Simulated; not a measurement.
# Mn2S4Cs4, PBE: a self-consistent calculation at fixed positions

Program: an electronic-structure code (development build), plane waves with its own PAW datasets. The cell is a slab in vacuum. It was generated, and needn't be a real material.

## Input

Lengths are in Å, energies in eV and positions fractional. Keys for the starting density, mixing and convergence are left out.

```yaml
crystal:
  lattice:
    - [6.340072, 0.0, 0.0]
    - [-0.311644, 7.592489, 0.0]
    - [0.0, 0.0, 20.97998409]
  atoms:
    - { symbol: Mn, position: [0.035753, 0.304771, 0.48721067] }
    - { symbol: Mn, position: [0.54422, 0.278496, 0.4946832] }
    - { symbol: S, position: [0.783864, 0.442087, 0.44735717] }
    - { symbol: S, position: [0.752589, 0.100083, 0.56367616] }
    - { symbol: S, position: [0.22543, 0.423256, 0.55730182] }
    - { symbol: S, position: [0.186962, 0.100917, 0.44785363] }
    - { symbol: Cs, position: [0.742529, 0.587801, 0.59485193] }
    - { symbol: Cs, position: [0.754024, 0.939488, 0.40514807] }
    - { symbol: Cs, position: [0.231397, 0.601481, 0.41739771] }
    - { symbol: Cs, position: [0.231585, 0.877015, 0.59228234] }
  symmetry: { detect: false, time_reversal: true }
kpoints:
  mp_grid: { grid: [3, 3, 1], shift: [0.5, 0.0, 0.0] }
magnetization:
  spin_polarized: true
scf:
  occupations: { method: fermi_dirac, width: 0.0318 }
  lower_state_search: "off"
hamiltonian:
  pseudopotentials: { kind: paw }
  xc: pbe
efield:
  axis: 3
  dipole_correction: true
basis:
  ecutwfc: 420
```

## Result

- Free energy: -34095.5227 eV per cell, -3409.5523 eV per atom (its zero depends on the PAW datasets)
- Energy extrapolated to zero smearing: -34095.5227 eV per cell
- Valence electrons: 90
- k-points at the start of the run: 5
- Spin: collinear
- Total spin moment of the cell: about 0.0 μB

Electrons near each atom are the smooth valence density's integral over a sphere (radii in Å: Mn 1.40, S 1.32, Cs 1.40). The spheres may overlap, only waves up to 11 Å⁻¹ are summed, and the values aren't ionic charges. The spin moments are the program's own, from other spheres that don't overlap.

| Atom | Electrons | Spin moment, μB |
|---|---|---|
| Mn 1 | 15.21 | -3.03 |
| Mn 2 | 14.26 | 3.55 |
| S 3 | 5.64 | 0.00 |
| S 4 | 5.23 | 0.01 |
| S 5 | 5.48 | -0.04 |
| S 6 | 5.52 | -0.04 |
| Cs 7 | 6.70 | 0.00 |
| Cs 8 | 6.70 | 0.00 |
| Cs 9 | 6.73 | -0.02 |
| Cs 10 | 6.69 | -0.01 |

Long-wave Fourier components of the smooth valence density, as its integral over the cell times exp(-iG·r), in electrons:

| h k l | d, Å | Re | Im |
|---|---|---|---|
| 0 0 1 | 20.980 | -81.5 | -0.65 |
| 0 0 2 | 10.490 | 59.6 | 1.90 |
| 0 1 0 | 7.593 | -8.32 | -22.1 |
| 0 1 1 | 7.139 | 6.20 | 22.9 |
| 0 1 -1 | 7.139 | 10.6 | 24.4 |
| 0 0 3 | 6.993 | -33.3 | -3.94 |
| 1 0 0 | 6.335 | 5.60 | 1.13 |
| 0 1 2 | 6.151 | -4.62 | -26.6 |
| 0 1 -2 | 6.151 | -12.4 | -28.0 |
| 1 0 1 | 6.064 | -5.00 | -2.23 |
| 1 0 -1 | 6.064 | -5.09 | 0.85 |
| 1 0 2 | 5.423 | 3.67 | 2.51 |
| 1 0 -2 | 5.423 | 3.47 | -3.15 |
| 0 0 4 | 5.245 | 12.0 | 6.39 |

This state isn't known to be the ground state.
